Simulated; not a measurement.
# CdSb2S6, PBEsol: a self-consistent calculation at fixed positions

Program: an electronic-structure code (development build), plane waves with its own PAW datasets. The cell is a known structure type with other elements put in, at an estimated volume. It was generated, and needn't be a real material.

## Input

Lengths are in Å, energies in eV and positions fractional. Keys for the starting density, mixing and convergence are left out.

```yaml
crystal:
  lattice:
    - [3.095735, 5.361965, 0.0]
    - [-3.095735, 5.361965, 0.0]
    - [0.0, 0.0, 6.281506]
  atoms:
    - { symbol: Cd, position: [0.0, 0.0, 0.0] }
    - { symbol: Sb, position: [0.33333, 0.33334, 0.5] }
    - { symbol: Sb, position: [0.66667, 0.66666, 0.5] }
    - { symbol: S, position: [0.377, 0.623, 0.2965] }
    - { symbol: S, position: [0.0, 0.377, 0.2965] }
    - { symbol: S, position: [0.623, 0.0, 0.2965] }
    - { symbol: S, position: [0.0, 0.623, 0.7035] }
    - { symbol: S, position: [0.623, 0.377, 0.7035] }
    - { symbol: S, position: [0.377, 0.0, 0.7035] }
kpoints:
  mp_grid: { grid: [4, 4, 3], shift: [0.0, 0.0, 0.5] }
magnetization:
  spin_polarized: false
scf:
  occupations: { method: fermi_dirac }
  lower_state_search: "off"
hamiltonian:
  pseudopotentials: { kind: paw }
  xc: pbesol
basis:
  ecutwfc: 420
```

## Result

- Free energy: -26307.2940 eV per cell, -2923.0327 eV per atom (its zero depends on the PAW datasets)
- Energy extrapolated to zero smearing: -26307.2878 eV per cell
- Valence electrons: 86
- k-points at the start of the run: 9
- Spin: not polarised

Electrons near each atom are the smooth valence density's integral over a sphere (radii in Å: Cd 1.40, Sb 1.40, S 1.32). The spheres may overlap, only waves up to 11 Å⁻¹ are summed, and the values aren't ionic charges.

| Atom | Electrons |
|---|---|
| Cd 1 | 18.38 |
| Sb 2 | 13.77 |
| Sb 3 | 13.77 |
| S 4 | 5.50 |
| S 5 | 5.50 |
| S 6 | 5.50 |
| S 7 | 5.50 |
| S 8 | 5.50 |
| S 9 | 5.50 |

Long-wave Fourier components of the smooth valence density, as its integral over the cell times exp(-iG·r), in electrons:

| h k l | d, Å | Re | Im |
|---|---|---|---|
| 0 0 1 | 6.282 | -16.4 | 0.00 |
| 1 1 0 | 5.362 | 1.07 | 0.00 |
| 0 1 0 | 5.362 | 1.07 | 0.00 |
| 1 0 0 | 5.362 | 1.07 | 0.00 |
| 1 1 1 | 4.078 | 27.3 | 0.00 |
| 1 1 -1 | 4.078 | 27.3 | 0.00 |
| 0 1 1 | 4.078 | 27.3 | 0.00 |
| 0 1 -1 | 4.078 | 27.3 | 0.00 |
| 1 0 1 | 4.078 | 27.3 | 0.00 |
| 1 0 -1 | 4.078 | 27.3 | 0.00 |
| 0 0 2 | 3.141 | 18.1 | 0.00 |
| 1 2 0 | 3.096 | 23.8 | 0.00 |
| 1 -1 0 | 3.096 | 23.8 | 0.00 |
| 2 1 0 | 3.096 | 23.8 | 0.00 |

This state isn't known to be the ground state.
